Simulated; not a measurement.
# Pt4Sb8, a composed functional: a self-consistent calculation at fixed positions

Program: an electronic-structure code (development build), plane waves with its own PAW datasets. The cell is a known structure type with other elements put in, at an estimated volume, with no exact symmetry. It was generated, and needn't be a real material.

## Input

Lengths are in Å, energies in eV and positions fractional. Keys for the starting density, mixing and convergence are left out.

```yaml
crystal:
  lattice:
    - [6.41650723, -0.06389552, -0.03335254]
    - [-0.06389552, 6.63333011, 0.10259199]
    - [-0.03335254, 0.10259199, 6.30966094]
  atoms:
    - { symbol: Pt, position: [0.009578, 0.05991, 0.999542] }
    - { symbol: Pt, position: [0.496691, 0.989437, 0.513352] }
    - { symbol: Pt, position: [0.500797, 0.480809, 0.015211] }
    - { symbol: Pt, position: [0.992532, 0.467307, 0.478371] }
    - { symbol: Sb, position: [0.361507, 0.328223, 0.389683] }
    - { symbol: Sb, position: [0.096547, 0.572095, 0.912282] }
    - { symbol: Sb, position: [0.889078, 0.115225, 0.654691] }
    - { symbol: Sb, position: [0.5931, 0.854355, 0.130026] }
    - { symbol: Sb, position: [0.58493, 0.630523, 0.613481] }
    - { symbol: Sb, position: [0.888821, 0.375973, 0.141678] }
    - { symbol: Sb, position: [0.110773, 0.865975, 0.404155] }
    - { symbol: Sb, position: [0.384753, 0.081033, 0.904609] }
kpoints:
  mp_grid: { grid: [3, 3, 3], shift: [0.5, 0.0, 0.0] }
magnetization:
  spin_polarized: false
scf:
  occupations: { method: fermi_dirac }
  lower_state_search: "off"
hamiltonian:
  pseudopotentials: { kind: paw }
  xc: { exchange: r2scan, correlation: pbesol }
basis:
  ecutwfc: 500
```

## Result

- Free energy: -102268.8850 eV per cell, -8522.4071 eV per atom (its zero depends on the PAW datasets)
- Energy extrapolated to zero smearing: -102268.8498 eV per cell
- Valence electrons: 192
- k-points at the start of the run: 14
- Spin: not polarised

Electrons near each atom are the smooth valence density's integral over a sphere (radii in Å: Pt 1.40, Sb 1.40). The spheres may overlap, only waves up to 11 Å⁻¹ are summed, and the values aren't ionic charges.

| Atom | Electrons |
|---|---|
| Pt 1 | 17.39 |
| Pt 2 | 17.31 |
| Pt 3 | 17.09 |
| Pt 4 | 17.29 |
| Sb 5 | 13.26 |
| Sb 6 | 13.33 |
| Sb 7 | 13.41 |
| Sb 8 | 13.31 |
| Sb 9 | 13.17 |
| Sb 10 | 13.78 |
| Sb 11 | 13.16 |
| Sb 12 | 13.41 |

Long-wave Fourier components of the smooth valence density, as its integral over the cell times exp(-iG·r), in electrons:

| h k l | d, Å | Re | Im |
|---|---|---|---|
| 0 1 0 | 6.630 | 0.99 | -10.4 |
| 1 0 0 | 6.415 | 0.40 | -4.24 |
| 0 0 1 | 6.307 | 1.16 | -4.17 |
| 1 -1 0 | 4.655 | -3.73 | 9.69 |
| 0 1 1 | 4.643 | -3.72 | 1.56 |
| 1 1 0 | 4.566 | -8.61 | -16.0 |
| 1 0 -1 | 4.520 | 2.46 | 1.15 |
| 0 1 -1 | 4.499 | -2.55 | -12.6 |
| 1 0 1 | 4.475 | -0.45 | -0.75 |
| 1 -1 -1 | 3.800 | 20.3 | 1.06 |
| 1 1 1 | 3.725 | 16.2 | 2.22 |
| 1 -1 1 | 3.694 | 10.7 | 4.71 |
| 1 1 -1 | 3.673 | 16.6 | -8.95 |
| 0 2 0 | 3.315 | 45.6 | 2.61 |

This state isn't known to be the ground state.
